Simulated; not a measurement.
# BaEu2RhO5, PBE: a self-consistent calculation at fixed positions

Program: an electronic-structure code (development build), plane waves with its own PAW datasets. The cell is a known structure type with other elements put in, then strained and with its atoms displaced. It was generated, and needn't be a real material.

## Input

Lengths are in Å, energies in eV and positions fractional. Keys for the starting density, mixing and convergence are left out.

```yaml
crystal:
  lattice:
    - [0.173379, 5.724803, -0.08317]
    - [3.91952, 0.112589, 0.112451]
    - [1.876189, 3.00047, -5.692116]
  atoms:
    - { symbol: Ba, position: [0.979356, 0.019749, 0.994564] }
    - { symbol: Eu, position: [0.722254, 0.189366, 0.574381] }
    - { symbol: Eu, position: [0.318253, 0.82202, 0.371574] }
    - { symbol: Rh, position: [0.507159, 0.47324, 0.996883] }
    - { symbol: O, position: [0.115596, 0.373794, 0.29992] }
    - { symbol: O, position: [0.59738, 0.359975, 0.289406] }
    - { symbol: O, position: [0.895228, 0.630475, 0.697574] }
    - { symbol: O, position: [0.407647, 0.63927, 0.703378] }
    - { symbol: O, position: [0.492158, 0.01974, 0.00152] }
kpoints:
  mp_grid: { grid: [4, 5, 3], shift: [0.5, 0.0, 0.0] }
magnetization:
  spin_polarized: false
scf:
  occupations: { method: fermi_dirac }
  lower_state_search: "off"
hamiltonian:
  pseudopotentials: { kind: paw }
  xc: pbe
basis:
  ecutwfc: 420
```

## Result

- Free energy: -32717.2925 eV per cell, -3635.2547 eV per atom (its zero depends on the PAW datasets)
- Energy extrapolated to zero smearing: -32716.5315 eV per cell
- Valence electrons: 91
- k-points at the start of the run: 30
- Spin: not polarised

Electrons near each atom are the smooth valence density's integral over a sphere (radii in Å: Ba 1.40, Eu 1.40, Rh 1.40, O 0.95). The spheres may overlap, only waves up to 11 Å⁻¹ are summed, and the values aren't ionic charges.

| Atom | Electrons |
|---|---|
| Ba 1 | 7.40 |
| Eu 2 | 14.96 |
| Eu 3 | 15.04 |
| Rh 4 | 16.86 |
| O 5 | 5.67 |
| O 6 | 5.67 |
| O 7 | 5.62 |
| O 8 | 5.59 |
| O 9 | 5.90 |

Long-wave Fourier components of the smooth valence density, as its integral over the cell times exp(-iG·r), in electrons:

| h k l | d, Å | Re | Im |
|---|---|---|---|
| 0 0 1 | 5.697 | -1.46 | -3.39 |
| 1 0 1 | 5.174 | -23.1 | 1.17 |
| 1 0 0 | 5.046 | -21.7 | 2.06 |
| 0 1 0 | 3.767 | -6.70 | -3.52 |
| 0 1 1 | 3.631 | -7.96 | -2.83 |
| 1 1 1 | 3.321 | -8.27 | 1.95 |
| 1 0 2 | 3.210 | 6.25 | 4.48 |
| 1 -1 0 | 3.140 | -9.97 | -0.36 |
| 1 0 -1 | 3.119 | 3.93 | -3.98 |
| 1 1 0 | 2.911 | 22.8 | -0.39 |
| 2 0 1 | 2.858 | 18.5 | -0.42 |
| 0 0 2 | 2.849 | 8.26 | 1.84 |
| 1 1 2 | 2.829 | 23.2 | 4.48 |
| 1 -1 1 | 2.829 | 21.7 | -0.90 |

This state isn't known to be the ground state.
